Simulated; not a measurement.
# Au2Lu2AgCd, LDA: a self-consistent calculation at fixed positions

Program: an electronic-structure code (development build), plane waves with its own PAW datasets. The cell is a stack of two films. It was generated, and needn't be a real material.

## Input

Lengths are in Å, energies in eV and positions fractional. Keys for the starting density, mixing and convergence are left out.

```yaml
crystal:
  lattice:
    - [3.547426, -0.054043, -0.060772]
    - [-0.054043, 3.345851, -0.009521]
    - [-0.197358, -0.030919, 11.20123]
  atoms:
    - { symbol: Au, position: [0.237867, 0.911367, 0.084548] }
    - { symbol: Au, position: [0.231535, 0.920267, 0.409466] }
    - { symbol: Lu, position: [0.74053, 0.420266, 0.248261] }
    - { symbol: Lu, position: [0.738389, 0.398546, 0.584265] }
    - { symbol: Ag, position: [0.920785, 0.174811, 0.923385] }
    - { symbol: Cd, position: [0.412597, 0.687556, 0.782769] }
kpoints:
  mp_grid: { grid: [5, 5, 2], shift: [0.0, 0.5, 0.5] }
magnetization:
  spin_polarized: false
scf:
  occupations: { method: fermi_dirac }
  lower_state_search: "off"
hamiltonian:
  pseudopotentials: { kind: paw }
  xc: lda
basis:
  ecutwfc: 420
```

## Result

- Free energy: -70293.0915 eV per cell, -11715.5153 eV per atom (its zero depends on the PAW datasets)
- Energy extrapolated to zero smearing: -70293.0366 eV per cell
- Valence electrons: 127
- k-points at the start of the run: 25
- Spin: not polarised

Electrons near each atom are the smooth valence density's integral over a sphere (radii in Å: Au 1.40, Lu 1.40, Ag 1.40, Cd 1.40). The spheres may overlap, only waves up to 11 Å⁻¹ are summed, and the values aren't ionic charges.

| Atom | Electrons |
|---|---|
| Au 1 | 18.00 |
| Au 2 | 17.89 |
| Lu 3 | 22.85 |
| Lu 4 | 22.85 |
| Ag 5 | 18.26 |
| Cd 6 | 18.82 |

Long-wave Fourier components of the smooth valence density, as its integral over the cell times exp(-iG·r), in electrons:

| h k l | d, Å | Re | Im |
|---|---|---|---|
| 0 0 1 | 11.196 | 0.06 | -3.62 |
| 0 0 2 | 5.598 | -2.90 | 1.74 |
| 0 0 3 | 3.732 | -5.77 | 12.7 |
| 1 0 0 | 3.545 | -0.29 | 9.71 |
| 1 0 -1 | 3.414 | 8.94 | -4.13 |
| 1 0 1 | 3.346 | 8.82 | -18.9 |
| 0 1 0 | 3.345 | -7.75 | -5.36 |
| 0 1 -1 | 3.210 | 20.2 | 7.17 |
| 0 1 1 | 3.199 | 12.3 | -3.46 |
| 1 0 -2 | 3.043 | 4.91 | -15.7 |
| 1 0 2 | 2.949 | 31.3 | -3.19 |
| 0 1 -2 | 2.879 | 29.0 | -24.2 |
| 0 1 2 | 2.863 | 20.1 | 6.21 |
| 0 0 4 | 2.799 | -0.41 | -12.4 |

This state isn't known to be the ground state.
